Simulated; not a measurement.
# NC3SiH7, BLYP: a self-consistent calculation at fixed positions

Program: an electronic-structure code (development build), plane waves with its own PAW datasets. The system is an isolated atom, molecule or cluster in a periodic box.

## Input

Lengths are in Å, energies in eV and positions fractional. Keys for the starting density, mixing and convergence are left out.

```yaml
crystal:
  lattice:
    - [14.041965, 0.0, 0.0]
    - [0.0, 13.101278, 0.0]
    - [0.0, 0.0, 15.420598]
  atoms:
    - { symbol: "N", position: [0.380267648, 0.398256574, 0.356805965] }
    - { symbol: C, position: [0.434123233, 0.456165973, 0.424352416] }
    - { symbol: Si, position: [0.488402757, 0.51107336, 0.488043739] }
    - { symbol: C, position: [0.556136505, 0.58025641, 0.57625109] }
    - { symbol: C, position: [0.606931796, 0.504177533, 0.638110545] }
    - { symbol: H, position: [0.345354428, 0.454067706, 0.323368915] }
    - { symbol: H, position: [0.431451457, 0.370151282, 0.314479032] }
    - { symbol: H, position: [0.508898122, 0.626865022, 0.610250242] }
    - { symbol: H, position: [0.609250572, 0.629848718, 0.547068077] }
    - { symbol: H, position: [0.558730692, 0.456758074, 0.669190288] }
    - { symbol: H, position: [0.654645572, 0.458104571, 0.597352689] }
    - { symbol: H, position: [0.64509386, 0.543836748, 0.685520968] }
kpoints:
  mp_grid: { grid: [1, 1, 1], shift: [0.0, 0.0, 0.0] }
magnetization:
  spin_polarized: false
scf:
  occupations: { method: fermi_dirac, width: 0.0143 }
  lower_state_search: "off"
hamiltonian:
  pseudopotentials: { kind: paw }
  xc: blyp
basis:
  ecutwfc: 420
```

## Result

- Free energy: -1887.4830 eV per cell, -157.2903 eV per atom (its zero depends on the PAW datasets)
- Energy extrapolated to zero smearing: -1887.4830 eV per cell
- Valence electrons: 28
- k-points at the start of the run: 1
- Spin: not polarised

Electrons near each atom are the smooth valence density's integral over a sphere (radii in Å: N 1.02, C 1.06, Si 1.40, H 0.66). The spheres may overlap, only waves up to 11 Å⁻¹ are summed, and the values aren't ionic charges.

| Atom | Electrons |
|---|---|
| N 1 | 5.34 |
| C 2 | 4.25 |
| Si 3 | 4.59 |
| C 4 | 4.51 |
| C 5 | 4.69 |
| H 6 | 0.96 |
| H 7 | 0.93 |
| H 8 | 0.94 |
| H 9 | 0.88 |
| H 10 | 0.95 |
| H 11 | 0.87 |
| H 12 | 0.94 |

Long-wave Fourier components of the smooth valence density, as its integral over the cell times exp(-iG·r), in electrons:

| h k l | d, Å | Re | Im |
|---|---|---|---|
| 0 0 1 | 15.421 | -20.6 | 0.19 |
| 1 0 0 | 14.042 | -22.8 | -0.19 |
| 0 1 0 | 13.101 | -24.4 | -1.73 |
| 1 0 1 | 10.382 | 8.73 | -0.47 |
| 1 0 -1 | 10.382 | 25.7 | 0.31 |
| 0 1 1 | 9.984 | 13.1 | -0.41 |
| 0 1 -1 | 9.984 | 23.1 | 1.15 |
| 1 1 0 | 9.579 | 15.9 | 0.55 |
| 1 -1 0 | 9.579 | 24.0 | -1.17 |
| 1 1 1 | 8.137 | -1.05 | 2.85 |
| 1 1 -1 | 8.137 | -23.7 | -2.09 |
| 1 -1 1 | 8.137 | -14.4 | -0.80 |
| 1 -1 -1 | 8.137 | -21.2 | 1.15 |
| 0 0 2 | 7.710 | 4.95 | -0.67 |

This state isn't known to be the ground state.
